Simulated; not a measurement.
# Sm6S8, PBE: a self-consistent calculation at fixed positions

Program: an electronic-structure code (development build), plane waves with its own PAW datasets. The cell is strained, with displaced atoms. It was generated, and needn't be a real material.

## Input

Lengths are in Å, energies in eV and positions fractional. Keys for the starting density, mixing and convergence are left out.

```yaml
crystal:
  lattice:
    - [-4.32617, 4.306809, 4.422578]
    - [4.28083, -4.056261, 4.126689]
    - [4.334305, 4.064395, -4.172029]
  atoms:
    - { symbol: Sm, position: [0.235779, 0.611011, 0.354904] }
    - { symbol: Sm, position: [0.357781, 0.231769, 0.614229] }
    - { symbol: Sm, position: [0.745013, 0.875791, 0.12967] }
    - { symbol: Sm, position: [0.122015, 0.750744, 0.869252] }
    - { symbol: Sm, position: [0.626603, 0.39435, 0.252447] }
    - { symbol: Sm, position: [0.881968, 0.142714, 0.752056] }
    - { symbol: S, position: [0.146997, 0.144243, 0.134169] }
    - { symbol: S, position: [0.845781, 0.479709, 0.99152] }
    - { symbol: S, position: [0.508144, 0.010012, 0.380844] }
    - { symbol: S, position: [0.017981, 0.865218, 0.505435] }
    - { symbol: S, position: [0.3526, 0.50268, 0.0129] }
    - { symbol: S, position: [0.638784, 0.640751, 0.650091] }
    - { symbol: S, position: [0.97708, 0.359415, 0.493243] }
    - { symbol: S, position: [0.511142, 0.007624, 0.865141] }
kpoints:
  mp_grid: { grid: [3, 3, 3], shift: [0.5, 0.0, 0.5] }
magnetization:
  spin_polarized: false
scf:
  occupations: { method: fermi_dirac }
  lower_state_search: "off"
hamiltonian:
  pseudopotentials: { kind: paw }
  xc: pbe
basis:
  ecutwfc: 420
```

## Result

- Free energy: -56685.7427 eV per cell, -4048.9816 eV per atom (its zero depends on the PAW datasets)
- Energy extrapolated to zero smearing: -56683.3744 eV per cell
- Valence electrons: 144
- k-points at the start of the run: 14
- Spin: not polarised

Electrons near each atom are the smooth valence density's integral over a sphere (radii in Å: Sm 1.40, S 1.32). The spheres may overlap, only waves up to 11 Å⁻¹ are summed, and the values aren't ionic charges.

| Atom | Electrons |
|---|---|
| Sm 1 | 13.68 |
| Sm 2 | 13.69 |
| Sm 3 | 13.66 |
| Sm 4 | 13.66 |
| Sm 5 | 13.70 |
| Sm 6 | 13.71 |
| S 7 | 5.39 |
| S 8 | 5.40 |
| S 9 | 5.39 |
| S 10 | 5.43 |
| S 11 | 5.42 |
| S 12 | 5.34 |
| S 13 | 5.41 |
| S 14 | 5.37 |

Long-wave Fourier components of the smooth valence density, as the integral over the cell of the density times exp(-iG·r), in electrons:

| h k l | d, Å | Re | Im |
|---|---|---|---|
| 1 0 0 | 6.158 | 2.06 | -0.32 |
| 1 0 -1 | 6.097 | -0.36 | -1.33 |
| 0 1 0 | 6.032 | -1.25 | -1.91 |
| 0 0 1 | 6.007 | -0.01 | -1.22 |
| 1 -1 0 | 5.992 | -0.86 | -0.27 |
| 0 1 -1 | 5.804 | -2.92 | -1.93 |
| 1 -1 -1 | 4.307 | -1.79 | 4.48 |
| 1 1 -1 | 4.269 | -1.13 | 0.62 |
| 1 -1 1 | 4.180 | 1.34 | 0.55 |
| 2 0 -1 | 3.562 | 12.2 | -22.7 |
| 2 -1 -1 | 3.539 | -12.0 | 21.2 |
| 1 1 0 | 3.539 | 9.81 | 17.8 |
| 0 1 1 | 3.520 | 11.2 | 24.5 |
| 2 -1 0 | 3.515 | -14.8 | 19.0 |

This state isn't known to be the ground state. Spin polarisation was switched off, and a magnetic state may lie much lower.
